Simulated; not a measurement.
# TmRh3B2, LDA: a self-consistent calculation at fixed positions

Program: an electronic-structure code (development build), plane waves with its own PAW datasets. The cell is a known structure type with other elements put in, at an estimated volume. It was generated, and needn't be a real material.

## Input

Lengths are in Å, energies in eV and positions fractional. Keys for the starting density, mixing and convergence are left out.

```yaml
crystal:
  lattice:
    - [5.40935456, 0.0, 0.0]
    - [-2.70467728, 4.68464259, 0.0]
    - [0.0, 0.0, 3.09546924]
  atoms:
    - { symbol: Tm, position: [0.0, 0.0, 0.0], spin: 2, spin_axis: [0.62393, -0.42621, 0.65502] }
    - { symbol: Rh, position: [0.5, 0.0, 0.5], spin: 1, spin_axis: [0.98926, -0.02623, 0.14378] }
    - { symbol: Rh, position: [0.5, 0.5, 0.5], spin: 1, spin_axis: [0.75544, 0.5916, 0.28165] }
    - { symbol: Rh, position: [0.0, 0.5, 0.5], spin: 1, spin_axis: [-0.55281, -0.80245, 0.22467] }
    - { symbol: B, position: [0.3333, 0.6667, 0.0] }
    - { symbol: B, position: [0.6666, 0.3333, 0.0] }
kpoints:
  mp_grid: { grid: [4, 4, 6], shift: [0.0, 0.0, 0.5] }
magnetization:
  noncollinear: true
  spin_orbit: false
scf:
  occupations: { method: fermi_dirac }
hamiltonian:
  pseudopotentials: { kind: paw }
  xc: lda
basis:
  ecutwfc: 420
```

## Result

- Free energy: -31821.9494 eV per cell, -5303.6582 eV per atom (its zero depends on the PAW datasets)
- Energy extrapolated to zero smearing: -31821.7623 eV per cell
- Valence electrons: 80
- k-points at the start of the run: 48
- Spin: spinor wavefunctions
- Total spin moment of the cell: about (0.9, -0.6, 0.9) μB

Electrons near each atom are the smooth valence density's integral over a sphere (radii in Å: Tm 1.40, Rh 1.40, B 1.15). The spheres may overlap, only waves up to 11 Å⁻¹ are summed, and the values aren't ionic charges. The spin moments are the program's own, under a smooth weight round each atom that overlaps its neighbours', so an atom can show some of a neighbour's spin and they needn't add up to the total.

| Atom | Electrons | Spin moment (x, y, z), μB |
|---|---|---|
| Tm 1 | 20.95 | 0.85, -0.58, 0.89 |
| Rh 2 | 16.69 | 0.00, 0.00, 0.00 |
| Rh 3 | 16.69 | 0.00, 0.00, 0.00 |
| Rh 4 | 16.69 | 0.00, 0.00, 0.00 |
| B 5 | 2.99 | 0.00, 0.00, 0.00 |
| B 6 | 2.99 | 0.00, 0.00, 0.00 |

Long-wave Fourier components of the smooth valence density, as its integral over the cell times exp(-iG·r), in electrons:

| h k l | d, Å | Re | Im |
|---|---|---|---|
| 0 1 0 | 4.685 | 3.13 | 0.00 |
| 1 0 0 | 4.685 | 3.13 | 0.00 |
| 1 -1 0 | 4.685 | 3.13 | 0.00 |
| 0 0 1 | 3.095 | -14.0 | 0.00 |
| 1 1 0 | 2.705 | 7.10 | 0.00 |
| 1 -2 0 | 2.705 | 7.10 | 0.00 |
| 2 -1 0 | 2.705 | 7.10 | 0.00 |
| 0 1 1 | 2.583 | 22.6 | 0.00 |
| 0 1 -1 | 2.583 | 22.6 | 0.00 |
| 1 0 1 | 2.583 | 22.6 | 0.00 |
| 1 0 -1 | 2.583 | 22.6 | 0.00 |
| 1 -1 1 | 2.583 | 22.6 | 0.00 |
| 1 -1 -1 | 2.583 | 22.6 | 0.00 |
| 0 2 0 | 2.342 | 37.3 | 0.00 |

This state isn't known to be the ground state. An open f shell has many self-consistent states, and a run often ends in a higher one.
